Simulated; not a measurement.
# CrTe, r2SCAN +U: a self-consistent calculation at fixed positions

Program: an electronic-structure code (development build), plane waves with its own PAW datasets. The cell is a known structure type with other elements put in, at an estimated volume. It was generated, and needn't be a real material.

## Input

Lengths are in Å, energies in eV and positions fractional. Keys for the starting density, mixing and convergence are left out.

```yaml
crystal:
  lattice:
    - [0.0, 3.13554418, 3.13554418]
    - [3.13554418, 0.0, 3.13554418]
    - [3.13554418, 3.13554418, 0.0]
  atoms:
    - { symbol: Cr, position: [0.0, 0.0, 0.0], spin: 4.0 }
    - { symbol: Te, position: [0.25, 0.25, 0.25] }
kpoints:
  mp_grid: { grid: [5, 5, 5], shift: [0.0, 0.0, 0.0] }
magnetization:
  spin_polarized: true
scf:
  occupations: { method: fermi_dirac, width: 0.085 }
hamiltonian:
  pseudopotentials: { kind: paw }
  xc: r2scan
  hubbard:
    projectors: all-electron-ortho-atomic
    sites: [{ species: Cr, l: d, u_eff: 4.48 }]
basis:
  ecutwfc: 500
```

## Result

- Free energy: -10376.5932 eV per cell, -5188.2966 eV per atom (its zero depends on the PAW datasets)
- Energy extrapolated to zero smearing: -10376.5787 eV per cell
- Valence electrons: 30
- k-points at the start of the run: 10
- Spin: collinear
- Total spin moment of the cell: about 4.0 μB

Electrons near each atom are the smooth valence density's integral over a sphere (radii in Å: Cr 1.40, Te 1.40). The spheres may overlap, only waves up to 11 Å⁻¹ are summed, and the values aren't ionic charges. The spin moments are the program's own, from other spheres that don't overlap.

| Atom | Electrons | Spin moment, μB |
|---|---|---|
| Cr 1 | 13.03 | 4.00 |
| Te 2 | 14.21 | -0.35 |

Eigenvalues of the Hubbard occupation matrices (spin up; spin down):

- Cr 1 3d: 0.91 0.91 0.91 0.98 0.98; 0.02 0.02 0.05 0.05 0.05

Long-wave Fourier components of the smooth valence density, as the integral over the cell of the density times exp(-iG·r), in electrons:

| h k l | d, Å | Re | Im |
|---|---|---|---|
| 0 0 1 | 3.621 | 10.4 | -10.9 |
| 0 1 0 | 3.621 | 10.4 | -10.9 |
| 1 0 0 | 3.621 | 10.4 | -10.9 |
| 1 1 1 | 3.621 | 10.4 | 10.9 |
| 0 1 1 | 3.135 | -0.07 | 0.00 |
| 1 0 1 | 3.135 | -0.07 | 0.00 |
| 1 1 0 | 3.135 | -0.07 | 0.00 |
| 0 1 -1 | 2.217 | 14.3 | 0.00 |
| 1 0 -1 | 2.217 | 14.3 | 0.00 |
| 1 1 2 | 2.217 | 14.3 | 0.00 |
| 1 2 1 | 2.217 | 14.3 | 0.00 |
| 1 -1 0 | 2.217 | 14.3 | 0.00 |
| 2 1 1 | 2.217 | 14.3 | 0.00 |
| 1 1 -1 | 1.891 | 6.33 | -5.48 |

This state isn't known to be the ground state.
